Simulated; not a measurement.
# La2Cu2Ga6, PBE: a self-consistent calculation at fixed positions

Program: an electronic-structure code (development build), plane waves with its own PAW datasets. The cell is disordered. It was generated, and needn't be a real material.

## Input

Lengths are in Å, energies in eV and positions fractional. Keys for the starting density, mixing and convergence are left out.

```yaml
crystal:
  lattice:
    - [5.692917, 0.65805, -0.308531]
    - [-0.856892, 5.735996, 0.736498]
    - [0.969129, -0.816889, 5.708183]
  atoms:
    - { symbol: La, position: [0.280122, 0.914494, 0.066833] }
    - { symbol: La, position: [0.018768, 0.116007, 0.606626] }
    - { symbol: Cu, position: [0.291791, 0.403303, 0.932785] }
    - { symbol: Cu, position: [0.015405, 0.627437, 0.729089] }
    - { symbol: Ga, position: [0.507514, 0.369457, 0.273637] }
    - { symbol: Ga, position: [0.088978, 0.512269, 0.314289] }
    - { symbol: Ga, position: [0.801897, 0.085646, 0.167492] }
    - { symbol: Ga, position: [0.497536, 0.867708, 0.502966] }
    - { symbol: Ga, position: [0.725793, 0.680918, 0.072625] }
    - { symbol: Ga, position: [0.637202, 0.441177, 0.649849] }
kpoints:
  mp_grid: { grid: [3, 3, 3], shift: [0.0, 0.5, 0.0] }
magnetization:
  spin_polarized: false
scf:
  occupations: { method: fermi_dirac }
  lower_state_search: "off"
hamiltonian:
  pseudopotentials: { kind: paw }
  xc: pbe
basis:
  ecutwfc: 420
```

## Result

- Free energy: -48448.8305 eV per cell, -4844.8830 eV per atom (its zero depends on the PAW datasets)
- Energy extrapolated to zero smearing: -48448.7371 eV per cell
- Valence electrons: 138
- k-points at the start of the run: 14
- Spin: not polarised

Electrons near each atom are the smooth valence density's integral over a sphere (radii in Å: La 1.40, Cu 1.40, Ga 1.40). The spheres may overlap, only waves up to 11 Å⁻¹ are summed, and the values aren't ionic charges.

| Atom | Electrons |
|---|---|
| La 1 | 8.39 |
| La 2 | 8.32 |
| Cu 3 | 18.64 |
| Cu 4 | 18.66 |
| Ga 5 | 12.34 |
| Ga 6 | 12.13 |
| Ga 7 | 12.19 |
| Ga 8 | 11.91 |
| Ga 9 | 12.16 |
| Ga 10 | 12.12 |

Long-wave Fourier components of the smooth valence density, as its integral over the cell times exp(-iG·r), in electrons:

| h k l | d, Å | Re | Im |
|---|---|---|---|
| 0 1 0 | 5.838 | -31.0 | 2.68 |
| 0 0 1 | 5.817 | 6.26 | -1.43 |
| 1 0 0 | 5.709 | 0.50 | -2.06 |
| 1 0 1 | 4.282 | 9.04 | 5.64 |
| 0 1 -1 | 4.194 | 3.29 | 10.5 |
| 1 -1 0 | 4.158 | 2.59 | 0.84 |
| 0 1 1 | 4.051 | -13.5 | -15.9 |
| 1 1 0 | 4.010 | -8.97 | 19.6 |
| 1 0 -1 | 3.894 | -6.94 | -19.5 |
| 1 -1 1 | 3.543 | 34.6 | 3.56 |
| 1 1 1 | 3.369 | -3.15 | 9.19 |
| 1 -1 -1 | 3.242 | 7.00 | 6.31 |
| 1 1 -1 | 3.238 | -5.88 | 21.1 |
| 0 2 0 | 2.919 | 19.2 | 6.53 |

This state isn't known to be the ground state.
